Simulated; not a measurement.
# Ho2Tl4, LDA: a self-consistent calculation at fixed positions

Program: an electronic-structure code (development build), plane waves with its own PAW datasets. The cell is a known structure type with other elements put in, at an estimated volume. It was generated, and needn't be a real material.

## Input

Lengths are in Å, energies in eV and positions fractional. Keys for the starting density, mixing and convergence are left out.

```yaml
crystal:
  lattice:
    - [0.0, 4.430035, 4.430035]
    - [4.430035, 0.0, 4.430035]
    - [4.430035, 4.430035, 0.0]
  atoms:
    - { symbol: Ho, position: [0.0, 0.0, 0.0] }
    - { symbol: Ho, position: [0.25, 0.25, 0.25] }
    - { symbol: Tl, position: [0.625, 0.625, 0.625] }
    - { symbol: Tl, position: [0.125, 0.625, 0.625] }
    - { symbol: Tl, position: [0.625, 0.625, 0.125] }
    - { symbol: Tl, position: [0.625, 0.125, 0.625] }
kpoints:
  mp_grid: { grid: [4, 4, 4], shift: [0.0, 0.0, 0.0] }
magnetization:
  spin_polarized: false
scf:
  occupations: { method: methfessel_paxton, width: 0.1088 }
  lower_state_search: "off"
hamiltonian:
  pseudopotentials: { kind: paw }
  xc: lda
basis:
  ecutwfc: 420
```

## Result

- Free energy: -66782.2210 eV per cell, -11130.3702 eV per atom (its zero depends on the PAW datasets)
- Energy extrapolated to zero smearing: -66782.1878 eV per cell
- Valence electrons: 94
- k-points at the start of the run: 8
- Spin: not polarised

Electrons near each atom are the smooth valence density's integral over a sphere (radii in Å: Ho 1.40, Tl 1.40). The spheres may overlap, only waves up to 11 Å⁻¹ are summed, and the values aren't ionic charges.

| Atom | Electrons |
|---|---|
| Ho 1 | 18.84 |
| Ho 2 | 18.84 |
| Tl 3 | 11.37 |
| Tl 4 | 11.37 |
| Tl 5 | 11.37 |
| Tl 6 | 11.37 |

Long-wave Fourier components of the smooth valence density, as its integral over the cell times exp(-iG·r), in electrons:

| h k l | d, Å | Re | Im |
|---|---|---|---|
| 0 0 1 | 5.115 | 3.01 | -3.01 |
| 0 1 0 | 5.115 | 3.01 | -3.01 |
| 1 0 0 | 5.115 | 3.01 | -3.01 |
| 1 1 1 | 5.115 | 3.01 | 3.01 |
| 0 1 -1 | 3.132 | 27.8 | 0.00 |
| 1 0 -1 | 3.132 | 27.8 | 0.00 |
| 1 1 2 | 3.132 | 27.8 | 0.00 |
| 1 2 1 | 3.132 | 27.8 | 0.00 |
| 1 -1 0 | 3.132 | 27.8 | 0.00 |
| 2 1 1 | 3.132 | 27.8 | 0.00 |
| 0 1 2 | 2.671 | 21.1 | 21.1 |
| 0 2 1 | 2.671 | 21.1 | 21.1 |
| 1 0 2 | 2.671 | 21.1 | 21.1 |
| 1 1 -1 | 2.671 | 21.1 | -21.1 |

This state isn't known to be the ground state.
